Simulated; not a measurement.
# Tl4Zn2Cl8, PBE: a self-consistent calculation at fixed positions

Program: an electronic-structure code (development build), plane waves with its own PAW datasets. The cell is a known structure type with other elements put in, then strained and with its atoms displaced. It was generated, and needn't be a real material.

## Input

Lengths are in Å, energies in eV and positions fractional. Keys for the starting density, mixing and convergence are left out.

```yaml
crystal:
  lattice:
    - [6.967308, -0.005914, 0.005285]
    - [-0.006154, 7.259058, 0.000789]
    - [2.61725, -0.001339, 8.074908]
  atoms:
    - { symbol: Tl, position: [0.253007, 0.523094, 0.435813] }
    - { symbol: Tl, position: [0.740655, 0.030989, 0.565785] }
    - { symbol: Zn, position: [0.76995, 0.4643, 0.799893] }
    - { symbol: Zn, position: [0.235916, 0.969423, 0.206811] }
    - { symbol: Cl, position: [0.021474, 0.252506, 0.258181] }
    - { symbol: Cl, position: [0.975925, 0.755053, 0.739018] }
    - { symbol: Cl, position: [0.022884, 0.238759, 0.736266] }
    - { symbol: Cl, position: [0.982416, 0.734244, 0.272164] }
    - { symbol: Tl, position: [0.213679, 0.502703, 0.957] }
    - { symbol: Tl, position: [0.771395, 0.013046, 0.055061] }
    - { symbol: Cl, position: [0.591357, 0.449626, 0.612358] }
    - { symbol: Cl, position: [0.411623, 0.944932, 0.377585] }
    - { symbol: Cl, position: [0.599755, 0.446823, 0.082301] }
    - { symbol: Cl, position: [0.403589, 0.94708, 0.913335] }
kpoints:
  mp_grid: { grid: [3, 3, 3], shift: [0.0, 0.0, 0.0] }
magnetization:
  spin_polarized: false
scf:
  occupations: { method: fermi_dirac }
  lower_state_search: "off"
hamiltonian:
  pseudopotentials: { kind: paw }
  xc: pbe
basis:
  ecutwfc: 420
```

## Result

- Free energy: -61065.6012 eV per cell, -4361.8287 eV per atom (its zero depends on the PAW datasets)
- Energy extrapolated to zero smearing: -61065.6012 eV per cell
- Valence electrons: 132
- k-points at the start of the run: 14
- Spin: not polarised

Electrons near each atom are the smooth valence density's integral over a sphere (radii in Å: Tl 1.40, Zn 1.40, Cl 1.28). The spheres may overlap, only waves up to 11 Å⁻¹ are summed, and the values aren't ionic charges.

| Atom | Electrons |
|---|---|
| Tl 1 | 11.13 |
| Tl 2 | 11.13 |
| Zn 3 | 11.21 |
| Zn 4 | 11.26 |
| Cl 5 | 6.18 |
| Cl 6 | 6.17 |
| Cl 7 | 6.20 |
| Cl 8 | 6.20 |
| Tl 9 | 11.13 |
| Tl 10 | 11.12 |
| Cl 11 | 6.20 |
| Cl 12 | 6.25 |
| Cl 13 | 6.19 |
| Cl 14 | 6.18 |

Long-wave Fourier components of the smooth valence density, as its integral over the cell times exp(-iG·r), in electrons:

| h k l | d, Å | Re | Im |
|---|---|---|---|
| 0 0 1 | 8.073 | 6.61 | -0.95 |
| 0 1 0 | 7.259 | -0.21 | -1.46 |
| 1 0 0 | 6.626 | 9.41 | 0.23 |
| 1 0 1 | 6.136 | -21.3 | 0.73 |
| 0 1 1 | 5.398 | 5.37 | -19.0 |
| 0 1 -1 | 5.397 | -5.92 | 17.4 |
| 1 -1 0 | 4.898 | -11.3 | 7.75 |
| 1 1 0 | 4.890 | 7.68 | 7.26 |
| 1 -1 1 | 4.689 | 0.17 | -6.01 |
| 1 1 1 | 4.683 | -1.04 | -7.22 |
| 1 0 -1 | 4.487 | 23.3 | -0.14 |
| 1 0 2 | 4.048 | -0.51 | 1.19 |
| 0 0 2 | 4.037 | -2.70 | -0.02 |
| 1 -1 -1 | 3.819 | -1.15 | -4.50 |

This state isn't known to be the ground state.
